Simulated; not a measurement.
# CsS, r2SCAN0: a self-consistent calculation at fixed positions

Program: an electronic-structure code (development build), plane waves with its own PAW datasets. The cell is a known structure type with other elements put in, then strained and with its atoms displaced. It was generated, and needn't be a real material.

## Input

Lengths are in Å, energies in eV and positions fractional. Keys for the starting density, mixing and convergence are left out.

```yaml
crystal:
  lattice:
    - [-0.073482, 3.373172, 3.346553]
    - [3.26754, 0.019338, 3.253733]
    - [3.325362, 3.338174, -0.038484]
  atoms:
    - { symbol: Cs, position: [0.032379, 0.004566, 0.943813] }
    - { symbol: S, position: [0.520881, 0.471035, 0.52659] }
kpoints:
  mp_grid: { grid: [3, 3, 3], shift: [0, 0, 0] }
magnetization:
  spin_polarized: false
scf:
  occupations: { method: fermi_dirac }
hamiltonian:
  pseudopotentials: { kind: paw }
  xc: r2scan0
basis:
  ecutwfc: 500
```

## Result

The hybrid ran on the mesh above. Its free energy and density were then corrected to a 5×5×5 mesh, by adding the change that an r2SCAN run showed between the two meshes.

- Free energy: -6591.8786 eV per cell, -3295.9393 eV per atom (its zero depends on the PAW datasets)
- Valence electrons: 15
- k-points at the start of the run: 14
- Spin: not polarised

Electrons near each atom are the smooth valence density's integral over a sphere (radii in Å: Cs 1.40, S 1.32). The spheres may overlap, only waves up to 11 Å⁻¹ are summed, and the values aren't ionic charges.

| Atom | Electrons |
|---|---|
| Cs 1 | 6.69 |
| S 2 | 5.09 |

Long-wave Fourier components of the smooth valence density, as its integral over the cell times exp(-iG·r), in electrons:

| h k l | d, Å | Re | Im |
|---|---|---|---|
| 1 0 0 | 3.926 | 0.67 | -0.41 |
| 0 0 1 | 3.872 | 0.57 | 2.16 |
| 1 1 1 | 3.812 | 0.69 | 0.95 |
| 0 1 0 | 3.782 | 0.80 | -0.79 |
| 1 0 1 | 3.346 | 6.66 | -0.41 |
| 0 1 1 | 3.331 | 6.44 | 1.19 |
| 1 1 0 | 3.317 | 6.64 | -0.66 |
| 1 0 -1 | 2.398 | 2.80 | -0.77 |
| 2 1 1 | 2.375 | 3.08 | -0.52 |
| 1 -1 0 | 2.366 | 2.85 | -0.70 |
| 1 1 2 | 2.356 | 2.65 | 0.27 |
| 0 1 -1 | 2.337 | 2.62 | -0.04 |
| 1 2 1 | 2.305 | 2.65 | 0.20 |
| 1 -1 -1 | 2.036 | -0.10 | -0.27 |

A later search on this cell and these settings reached a state 26 meV per atom lower, so the state above isn't the ground state.
